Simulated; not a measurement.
# La4Co2F8, a composed functional: a self-consistent calculation at fixed positions

Program: an electronic-structure code (development build), plane waves with its own PAW datasets. The cell is a known structure type with other elements put in, at an estimated volume. It was generated, and needn't be a real material.

## Input

Lengths are in Å, energies in eV and positions fractional. Keys for the starting density, mixing and convergence are left out.

```yaml
crystal:
  lattice:
    - [-5.756978, 0.0, 0.0]
    - [0.0, -5.75488, 0.0]
    - [0.0, 2.87744, 6.579103]
  atoms:
    - { symbol: La, position: [0.9997, 0.3612, 0.7224] }
    - { symbol: La, position: [0.5003, 0.8612, 0.7224] }
    - { symbol: La, position: [0.4997, 0.1388, 0.2776] }
    - { symbol: La, position: [0.0003, 0.6388, 0.2776] }
    - { symbol: Co, position: [0.0, 0.0, 0.0] }
    - { symbol: Co, position: [0.5, 0.5, 0.0] }
    - { symbol: F, position: [0.75, 0.7589, 0.0178] }
    - { symbol: F, position: [0.25, 0.7411, 0.9822] }
    - { symbol: F, position: [0.25, 0.2411, 0.9822] }
    - { symbol: F, position: [0.75, 0.2589, 0.0178] }
    - { symbol: F, position: [0.9937, 0.162, 0.324] }
    - { symbol: F, position: [0.5063, 0.662, 0.324] }
    - { symbol: F, position: [0.4937, 0.338, 0.676] }
    - { symbol: F, position: [0.0063, 0.838, 0.676] }
kpoints:
  mp_grid: { grid: [3, 4, 3], shift: [0.5, 0.0, 0.5] }
magnetization:
  spin_polarized: false
scf:
  occupations: { method: fermi_dirac }
  lower_state_search: "off"
hamiltonian:
  pseudopotentials: { kind: paw }
  xc: { exchange: pbe, correlation: lda }
basis:
  ecutwfc: 420
```

## Result

- Free energy: -42117.9741 eV per cell, -3008.4267 eV per atom (its zero depends on the PAW datasets)
- Energy extrapolated to zero smearing: -42117.6517 eV per cell
- Valence electrons: 134
- k-points at the start of the run: 14
- Spin: not polarised

Electrons near each atom are the smooth valence density's integral over a sphere (radii in Å: La 1.40, Co 1.39, F 0.96). The spheres may overlap, only waves up to 11 Å⁻¹ are summed, and the values aren't ionic charges.

| Atom | Electrons |
|---|---|
| La 1 | 8.23 |
| La 2 | 8.23 |
| La 3 | 8.23 |
| La 4 | 8.23 |
| Co 5 | 16.88 |
| Co 6 | 16.88 |
| F 7 | 6.77 |
| F 8 | 6.77 |
| F 9 | 6.77 |
| F 10 | 6.77 |
| F 11 | 6.71 |
| F 12 | 6.71 |
| F 13 | 6.71 |
| F 14 | 6.71 |

Long-wave Fourier components of the smooth valence density, as its integral over the cell times exp(-iG·r), in electrons:

| h k l | d, Å | Re | Im |
|---|---|---|---|
| 0 0 1 | 6.579 | 40.0 | 0.00 |
| 1 0 1 | 4.332 | 3.60 | 0.00 |
| 1 0 -1 | 4.332 | -3.60 | 0.00 |
| 1 1 0 | 3.888 | 26.1 | 0.00 |
| 1 1 -1 | 3.888 | 26.1 | 0.00 |
| 1 -1 0 | 3.888 | 26.1 | 0.00 |
| 1 -1 1 | 3.888 | 26.1 | 0.00 |
| 0 0 2 | 3.290 | 17.7 | 0.00 |
| 1 1 1 | 2.983 | 17.5 | 0.00 |
| 1 1 -2 | 2.983 | 17.5 | 0.00 |
| 1 -1 2 | 2.983 | 17.5 | 0.00 |
| 1 -1 -1 | 2.983 | 17.5 | 0.00 |
| 2 0 0 | 2.878 | 40.0 | 0.00 |
| 0 2 -1 | 2.877 | 40.1 | 0.00 |

This state isn't known to be the ground state.
